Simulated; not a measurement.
# BaTiO3, PBE: a self-consistent calculation at fixed positions

Program: an electronic-structure code (development build), plane waves with its own PAW datasets. The cell matches entry 1542140 of the Crystallography Open Database, at 0.967 times its volume per atom.

## Input

Lengths are in Å, energies in eV and positions fractional. Keys for the starting density, mixing and convergence are left out.

```yaml
crystal:
  lattice:
    - [3.95107324, 0.0, 0.0]
    - [0.0, 3.95107324, 0.0]
    - [0.0, 0.0, 3.95107324]
  atoms:
    - { symbol: Ba, position: [0.0, 0.0, 0.0] }
    - { symbol: Ti, position: [0.5, 0.5, 0.5] }
    - { symbol: O, position: [0.0, 0.5, 0.5] }
    - { symbol: O, position: [0.5, 0.0, 0.5] }
    - { symbol: O, position: [0.5, 0.5, 0.0] }
kpoints:
  mp_grid: { grid: [5, 5, 5], shift: [0.0, 0.0, 0.0] }
magnetization:
  spin_polarized: false
scf:
  occupations: { method: gaussian, width: 0.1922 }
  lower_state_search: "off"
hamiltonian:
  pseudopotentials: { kind: paw }
  xc: pbe
basis:
  ecutwfc: 420
```

## Result

- Free energy: -10159.4728 eV per cell, -2031.8946 eV per atom (its zero depends on the PAW datasets)
- Energy extrapolated to zero smearing: -10159.4728 eV per cell
- Valence electrons: 40
- k-points at the start of the run: 10
- Spin: not polarised

Electrons near each atom are the smooth valence density's integral over a sphere (radii in Å: Ba 1.40, Ti 1.40, O 0.95). The spheres may overlap, only waves up to 11 Å⁻¹ are summed, and the values aren't ionic charges.

| Atom | Electrons |
|---|---|
| Ba 1 | 7.48 |
| Ti 2 | 11.89 |
| O 3 | 5.73 |
| O 4 | 5.73 |
| O 5 | 5.73 |

Long-wave Fourier components of the smooth valence density, as its integral over the cell times exp(-iG·r), in electrons:

| h k l | d, Å | Re | Im |
|---|---|---|---|
| 0 0 1 | 3.951 | -8.51 | 0.00 |
| 0 1 0 | 3.951 | -8.51 | 0.00 |
| 1 0 0 | 3.951 | -8.51 | 0.00 |
| 0 1 1 | 2.794 | 5.44 | 0.00 |
| 0 1 -1 | 2.794 | 5.44 | 0.00 |
| 1 0 1 | 2.794 | 5.44 | 0.00 |
| 1 0 -1 | 2.794 | 5.44 | 0.00 |
| 1 1 0 | 2.794 | 5.44 | 0.00 |
| 1 -1 0 | 2.794 | 5.44 | 0.00 |
| 1 1 1 | 2.281 | 6.90 | 0.00 |
| 1 1 -1 | 2.281 | 6.90 | 0.00 |
| 1 -1 1 | 2.281 | 6.90 | 0.00 |
| 1 -1 -1 | 2.281 | 6.90 | 0.00 |
| 0 0 2 | 1.976 | 14.5 | 0.00 |

This state isn't known to be the ground state.
